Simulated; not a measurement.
# Zr4Zn8, a composed functional: a self-consistent calculation at fixed positions

Program: an electronic-structure code (development build), plane waves with its own PAW datasets. The cell is disordered. It was generated, and needn't be a real material.

## Input

Lengths are in Å, energies in eV and positions fractional. Keys for the starting density, mixing and convergence are left out.

```yaml
crystal:
  lattice:
    - [6.181846, -0.37527, 1.078496]
    - [0.974016, 5.418726, 0.070728]
    - [-1.04287, 0.395898, 6.687943]
  atoms:
    - { symbol: Zr, position: [0.438804, 0.518233, 0.235023] }
    - { symbol: Zr, position: [0.982477, 0.767013, 0.854182] }
    - { symbol: Zr, position: [0.762849, 0.291557, 0.914961] }
    - { symbol: Zr, position: [0.932934, 0.519473, 0.285973] }
    - { symbol: Zn, position: [0.819585, 0.032436, 0.353311] }
    - { symbol: Zn, position: [0.090552, 0.240546, 0.618127] }
    - { symbol: Zn, position: [0.326122, 0.401203, 0.85554] }
    - { symbol: Zn, position: [0.400763, 0.953874, 0.917522] }
    - { symbol: Zn, position: [0.655823, 0.70059, 0.589373] }
    - { symbol: Zn, position: [0.170747, 0.830563, 0.482284] }
    - { symbol: Zn, position: [0.533387, 0.213887, 0.576398] }
    - { symbol: Zn, position: [0.438753, 0.016221, 0.274203] }
kpoints:
  mp_grid: { grid: [3, 4, 3], shift: [0.0, 0.5, 0.0] }
magnetization:
  spin_polarized: false
scf:
  occupations: { method: gaussian, width: 0.0252 }
  lower_state_search: "off"
hamiltonian:
  pseudopotentials: { kind: paw }
  xc: { exchange: { rpbe: 0.26, pbe: 0.74 }, correlation: pbe }
basis:
  ecutwfc: 420
```

## Result

- Free energy: -43303.7775 eV per cell, -3608.6481 eV per atom (its zero depends on the PAW datasets)
- Energy extrapolated to zero smearing: -43303.7759 eV per cell
- Valence electrons: 144
- k-points at the start of the run: 18
- Spin: not polarised

Electrons near each atom are the smooth valence density's integral over a sphere (radii in Å: Zr 1.40, Zn 1.40). The spheres may overlap, only waves up to 11 Å⁻¹ are summed, and the values aren't ionic charges.

| Atom | Electrons |
|---|---|
| Zr 1 | 10.02 |
| Zr 2 | 9.97 |
| Zr 3 | 10.00 |
| Zr 4 | 9.99 |
| Zn 5 | 11.37 |
| Zn 6 | 11.33 |
| Zn 7 | 11.46 |
| Zn 8 | 11.18 |
| Zn 9 | 11.23 |
| Zn 10 | 11.42 |
| Zn 11 | 11.42 |
| Zn 12 | 11.47 |

Long-wave Fourier components of the smooth valence density, as the integral over the cell of the density times exp(-iG·r), in electrons:

| h k l | d, Å | Re | Im |
|---|---|---|---|
| 0 0 1 | 6.774 | -16.5 | 4.82 |
| 1 0 0 | 6.243 | -11.2 | -3.04 |
| 0 1 0 | 5.463 | 7.18 | -5.39 |
| 1 0 1 | 4.612 | 0.42 | -1.69 |
| 1 0 -1 | 4.569 | -11.4 | -8.11 |
| 1 1 0 | 4.372 | -4.49 | 5.79 |
| 0 1 1 | 4.341 | -1.86 | -6.66 |
| 0 1 -1 | 4.169 | -15.9 | 1.89 |
| 1 -1 0 | 3.892 | -6.81 | -9.49 |
| 1 1 1 | 3.742 | -0.46 | -1.42 |
| 1 1 -1 | 3.608 | -0.89 | 5.57 |
| 1 -1 -1 | 3.410 | -11.9 | -14.2 |
| 0 0 2 | 3.387 | -1.20 | 19.4 |
| 1 -1 1 | 3.341 | -5.20 | 11.3 |

This state isn't known to be the ground state.
